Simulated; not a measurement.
# AgCuS2, HSE06: a self-consistent calculation at fixed positions

Program: an electronic-structure code (development build), plane waves with its own PAW datasets. The cell is a known structure type with other elements put in, at an estimated volume. It was generated, and needn't be a real material.

## Input

Lengths are in Å, energies in eV and positions fractional. Keys for the starting density, mixing and convergence are left out.

```yaml
crystal:
  lattice:
    - [1.75701263, 3.04322675, 0.0]
    - [-1.75701263, 3.04322675, 0.0]
    - [0.0, -2.02881817, 6.85945112]
  atoms:
    - { symbol: Ag, position: [0.156, 0.156, 0.468], spin: 0.0 }
    - { symbol: Cu, position: [0.0, 0.0, 0.0], spin: 1.0 }
    - { symbol: S, position: [0.2713, 0.2713, 0.8139], spin: 0.0 }
    - { symbol: S, position: [0.7341, 0.7341, 0.2023], spin: 0.0 }
kpoints:
  mp_grid: { grid: [4, 4, 2], shift: [0, 0, 0] }
magnetization:
  spin_polarized: true
scf:
  occupations: { method: fermi_dirac }
hamiltonian:
  pseudopotentials: { kind: paw }
  xc: hse06
basis:
  ecutwfc: 420
```

## Result

The hybrid ran on the mesh above. Its free energy and density were then corrected to a 6×6×3 mesh, by adding the change that a PBE run showed between the two meshes.

- Free energy: -16022.4855 eV per cell, -4005.6214 eV per atom (its zero depends on the PAW datasets)
- Valence electrons: 50
- k-points at the start of the run: 14
- Spin: collinear
- Total spin moment of the cell: about -0.5 μB

Electrons near each atom are the smooth valence density's integral over a sphere (radii in Å: Ag 1.40, Cu 1.40, S 1.32). The spheres may overlap, only waves up to 11 Å⁻¹ are summed, and the values aren't ionic charges. The spin moments are the program's own, from other spheres that don't overlap.

| Atom | Electrons | Spin moment, μB |
|---|---|---|
| Ag 1 | 18.03 | -0.03 |
| Cu 2 | 18.65 | -0.22 |
| S 3 | 5.30 | -0.11 |
| S 4 | 5.26 | -0.11 |

Long-wave Fourier components of the smooth valence density, as its integral over the cell times exp(-iG·r), in electrons:

| h k l | d, Å | Re | Im |
|---|---|---|---|
| 0 0 1 | 6.859 | 4.36 | -3.63 |
| 0 0 2 | 3.430 | 23.2 | 5.87 |
| 1 1 -1 | 3.010 | 21.0 | 10.5 |
| 0 1 0 | 3.010 | 21.0 | -10.5 |
| 1 0 0 | 3.010 | 21.0 | -10.5 |
| 1 1 0 | 2.918 | 4.86 | -11.3 |
| 0 1 -1 | 2.918 | 4.85 | 11.3 |
| 1 0 -1 | 2.918 | 4.85 | 11.3 |
| 0 1 1 | 2.619 | 8.97 | 7.76 |
| 1 0 1 | 2.619 | 8.97 | 7.76 |
| 1 1 -2 | 2.619 | 8.99 | -7.76 |
| 1 1 1 | 2.447 | 13.3 | 10.6 |
| 0 1 -2 | 2.447 | 13.3 | -10.6 |
| 1 0 -2 | 2.447 | 13.3 | -10.6 |

This state isn't known to be the ground state.
